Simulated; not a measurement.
# TmCl2, PBE +U with spin-orbit coupling: a self-consistent calculation at fixed positions

Program: an electronic-structure code (development build), plane waves with its own PAW datasets. The cell is a known structure type with other elements put in, at an estimated volume. It was generated, and needn't be a real material.

## Input

Lengths are in Å, energies in eV and positions fractional. Keys for the starting density, mixing and convergence are left out.

```yaml
crystal:
  lattice:
    - [0.0, 3.23135104, 3.23135104]
    - [3.23135104, 0.0, 3.23135104]
    - [3.23135104, 3.23135104, 0.0]
  atoms:
    - { symbol: Tm, position: [0.0, 0.0, 0.0] }
    - { symbol: Cl, position: [0.25, 0.25, 0.25] }
    - { symbol: Cl, position: [0.75, 0.75, 0.75] }
kpoints:
  mp_grid: { grid: [5, 5, 5], shift: [0.0, 0.0, 0.0] }
magnetization:
  noncollinear: true
  spin_orbit: true
scf:
  occupations: { method: fermi_dirac, width: 0.0476 }
hamiltonian:
  pseudopotentials: { kind: paw_fr }
  xc: pbe
  hubbard:
    projectors: all-electron-ortho-atomic
    sites: [{ species: Tm, l: f, u_eff: 2.17 }]
basis:
  ecutwfc: 420
```

## Result

- Free energy: -15091.2646 eV per cell, -5030.4215 eV per atom (its zero depends on the PAW datasets)
- Energy extrapolated to zero smearing: -15091.2315 eV per cell
- Valence electrons: 37
- k-points at the start of the run: 63 (the crystal's symmetry wasn't imposed)
- Spin: spinor wavefunctions, with every site's spin moment under 0.01 μB

Electrons near each atom are the smooth valence density's integral over a sphere (radii in Å: Tm 1.40, Cl 1.28). The spheres may overlap, only waves up to 11 Å⁻¹ are summed, and the values aren't ionic charges.

| Atom | Electrons |
|---|---|
| Tm 1 | 20.89 |
| Cl 2 | 6.33 |
| Cl 3 | 6.33 |

Eigenvalues of the Hubbard occupation matrices (spin and orbital together):

- Tm 1 4f: 0.50 0.50 0.99 0.99 1.00 1.00 1.00 1.00 1.00 1.00 1.00 1.00 1.00 1.00

Long-wave Fourier components of the smooth valence density, as the integral over the cell of the density times exp(-iG·r), in electrons:

| h k l | d, Å | Re | Im |
|---|---|---|---|
| 0 1 0 | 3.731 | 17.7 | 0.00 |
| 1 0 0 | 3.731 | 17.7 | 0.00 |
| 1 1 1 | 3.731 | 17.7 | 0.00 |
| 0 0 1 | 3.731 | 17.7 | 0.00 |
| 0 1 1 | 3.231 | 8.69 | 0.00 |
| 1 0 1 | 3.231 | 8.69 | 0.00 |
| 1 1 0 | 3.231 | 8.69 | 0.00 |
| 1 1 2 | 2.285 | 17.5 | 0.00 |
| 1 2 1 | 2.285 | 17.5 | 0.00 |
| 1 -1 0 | 2.285 | 17.5 | 0.00 |
| 2 1 1 | 2.285 | 17.5 | 0.00 |
| 0 1 -1 | 2.285 | 17.5 | 0.00 |
| 1 0 -1 | 2.285 | 17.5 | 0.00 |
| 0 1 2 | 1.949 | 11.5 | 0.00 |

A later search on this cell and these settings reached a state 263 meV per atom lower, so the state above isn't the ground state. An open f shell has many self-consistent states, and a run often ends in a higher one.
